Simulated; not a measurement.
# ReCaBa2O6, PBE +U with spin-orbit coupling: a self-consistent calculation at fixed positions

Program: an electronic-structure code (development build), plane waves with its own PAW datasets. The cell is a known structure type with other elements put in, at an estimated volume. It was generated, and needn't be a real material.

## Input

Lengths are in Å, energies in eV and positions fractional. Keys for the starting density, mixing and convergence are left out.

```yaml
crystal:
  lattice:
    - [0.0, 4.23514375, 4.23514375]
    - [4.23514375, 0.0, 4.23514375]
    - [4.23514375, 4.23514375, 0.0]
  atoms:
    - { symbol: Re, position: [0.0, 0.0, 0.0] }
    - { symbol: Ca, position: [0.5, 0.5, 0.5] }
    - { symbol: Ba, position: [0.25, 0.25, 0.25] }
    - { symbol: Ba, position: [0.75, 0.75, 0.75] }
    - { symbol: O, position: [0.769176224, 0.230823776, 0.230823776] }
    - { symbol: O, position: [0.230823776, 0.769176224, 0.769176224] }
    - { symbol: O, position: [0.230823776, 0.769176224, 0.230823776] }
    - { symbol: O, position: [0.769176224, 0.230823776, 0.769176224] }
    - { symbol: O, position: [0.230823776, 0.230823776, 0.769176224] }
    - { symbol: O, position: [0.769176224, 0.769176224, 0.230823776] }
kpoints:
  mp_grid: { grid: [4, 4, 4], shift: [0.0, 0.0, 0.0] }
magnetization:
  noncollinear: true
  spin_orbit: true
scf:
  occupations: { method: fermi_dirac }
hamiltonian:
  pseudopotentials: { kind: paw_fr }
  xc: pbe
  hubbard:
    projectors: all-electron-ortho-atomic
    sites: [{ species: Re, l: d, u_eff: 1.83 }]
basis:
  ecutwfc: 420
```

## Result

- Free energy: -28033.3952 eV per cell, -2803.3395 eV per atom (its zero depends on the PAW datasets)
- Energy extrapolated to zero smearing: -28033.3206 eV per cell
- Valence electrons: 81
- k-points at the start of the run: 8
- Spin: spinor wavefunctions, with every site's spin moment under 0.01 μB

Electrons near each atom are the smooth valence density's integral over a sphere (radii in Å: Re 1.40, Ca 1.40, Ba 1.40, O 0.95). The spheres may overlap, only waves up to 11 Å⁻¹ are summed, and the values aren't ionic charges.

| Atom | Electrons |
|---|---|
| Re 1 | 14.36 |
| Ca 2 | 8.80 |
| Ba 3 | 7.34 |
| Ba 4 | 7.34 |
| O 5 | 5.69 |
| O 6 | 5.69 |
| O 7 | 5.69 |
| O 8 | 5.69 |
| O 9 | 5.69 |
| O 10 | 5.69 |

Eigenvalues of the Hubbard occupation matrices (spin and orbital together):

- Re 1 5d: 0.40 0.40 0.42 0.42 0.42 0.42 0.57 0.57 0.57 0.57

Long-wave Fourier components of the smooth valence density, as the integral over the cell of the density times exp(-iG·r), in electrons:

| h k l | d, Å | Re | Im |
|---|---|---|---|
| 0 0 1 | 4.890 | 7.64 | 0.00 |
| 0 1 0 | 4.890 | 7.64 | 0.00 |
| 1 0 0 | 4.890 | 7.64 | 0.00 |
| 1 1 1 | 4.890 | 7.64 | 0.00 |
| 0 1 1 | 4.235 | 17.5 | 0.00 |
| 1 0 1 | 4.235 | 17.5 | 0.00 |
| 1 1 0 | 4.235 | 17.5 | 0.00 |
| 0 1 -1 | 2.995 | 11.9 | 0.00 |
| 1 0 -1 | 2.995 | 11.9 | 0.00 |
| 1 1 2 | 2.995 | 11.9 | 0.00 |
| 1 2 1 | 2.995 | 11.9 | 0.00 |
| 1 -1 0 | 2.995 | 11.9 | 0.00 |
| 2 1 1 | 2.995 | 11.9 | 0.00 |
| 0 1 2 | 2.554 | 0.80 | 0.00 |

A later search on this cell and these settings reached a state 6.0 meV per atom lower, so the state above isn't the ground state.
